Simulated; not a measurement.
# Ru4Ge4Lu4, PBE: a self-consistent calculation at fixed positions

Program: an electronic-structure code (development build), plane waves with its own PAW datasets. The cell is strained, with displaced atoms. It was generated, and needn't be a real material.

## Input

Lengths are in Å, energies in eV and positions fractional. Keys for the starting density, mixing and convergence are left out.

```yaml
crystal:
  lattice:
    - [6.912171, 0.009119, -0.000686]
    - [0.005653, 4.285476, 0.007595]
    - [-0.00073, 0.013027, 7.367242]
  atoms:
    - { symbol: Ru, position: [0.155133, 0.236547, 0.553879] }
    - { symbol: Ru, position: [0.322497, 0.735689, 0.090218] }
    - { symbol: Ru, position: [0.666423, 0.29515, 0.910301] }
    - { symbol: Ru, position: [0.837314, 0.758722, 0.435939] }
    - { symbol: Ge, position: [0.797636, 0.266448, 0.613137] }
    - { symbol: Ge, position: [0.695397, 0.769159, 0.110692] }
    - { symbol: Ge, position: [0.293325, 0.21233, 0.896326] }
    - { symbol: Ge, position: [0.206761, 0.763485, 0.384025] }
    - { symbol: Lu, position: [0.513669, 0.24161, 0.309972] }
    - { symbol: Lu, position: [0.998587, 0.774852, 0.796285] }
    - { symbol: Lu, position: [0.975302, 0.233868, 0.187737] }
    - { symbol: Lu, position: [0.510809, 0.747356, 0.69182] }
kpoints:
  mp_grid: { grid: [3, 4, 3], shift: [0.0, 0.5, 0.0] }
magnetization:
  spin_polarized: false
scf:
  occupations: { method: fermi_dirac }
  lower_state_search: "off"
hamiltonian:
  pseudopotentials: { kind: paw }
  xc: pbe
basis:
  ecutwfc: 420
```

## Result

- Free energy: -99631.6143 eV per cell, -8302.6345 eV per atom (its zero depends on the PAW datasets)
- Energy extrapolated to zero smearing: -99631.4661 eV per cell
- Valence electrons: 220
- k-points at the start of the run: 18
- Spin: not polarised

Electrons near each atom are the smooth valence density's integral over a sphere (radii in Å: Ru 1.40, Ge 1.40, Lu 1.40). The spheres may overlap, only waves up to 11 Å⁻¹ are summed, and the values aren't ionic charges.

| Atom | Electrons |
|---|---|
| Ru 1 | 15.29 |
| Ru 2 | 15.32 |
| Ru 3 | 15.34 |
| Ru 4 | 15.35 |
| Ge 5 | 13.49 |
| Ge 6 | 13.27 |
| Ge 7 | 13.17 |
| Ge 8 | 13.48 |
| Lu 9 | 22.94 |
| Lu 10 | 22.96 |
| Lu 11 | 22.97 |
| Lu 12 | 22.97 |

Long-wave Fourier components of the smooth valence density, as its integral over the cell times exp(-iG·r), in electrons:

| h k l | d, Å | Re | Im |
|---|---|---|---|
| 0 0 1 | 7.367 | -3.13 | -0.66 |
| 1 0 0 | 6.912 | 1.38 | 6.81 |
| 1 0 -1 | 5.041 | -2.91 | -1.86 |
| 1 0 1 | 5.040 | -7.29 | 0.11 |
| 0 1 0 | 4.285 | 6.96 | 0.62 |
| 0 1 1 | 3.710 | -24.3 | -2.99 |
| 0 1 -1 | 3.699 | 23.2 | 0.82 |
| 0 0 2 | 3.684 | -23.7 | -1.80 |
| 1 1 0 | 3.647 | 9.94 | -5.86 |
| 1 -1 0 | 3.638 | 1.84 | -3.91 |
| 2 0 0 | 3.456 | 17.0 | -1.71 |
| 1 1 1 | 3.272 | 8.58 | -4.46 |
| 1 -1 -1 | 3.266 | -7.15 | -6.74 |
| 1 1 -1 | 3.264 | 1.06 | 0.75 |

This state isn't known to be the ground state.
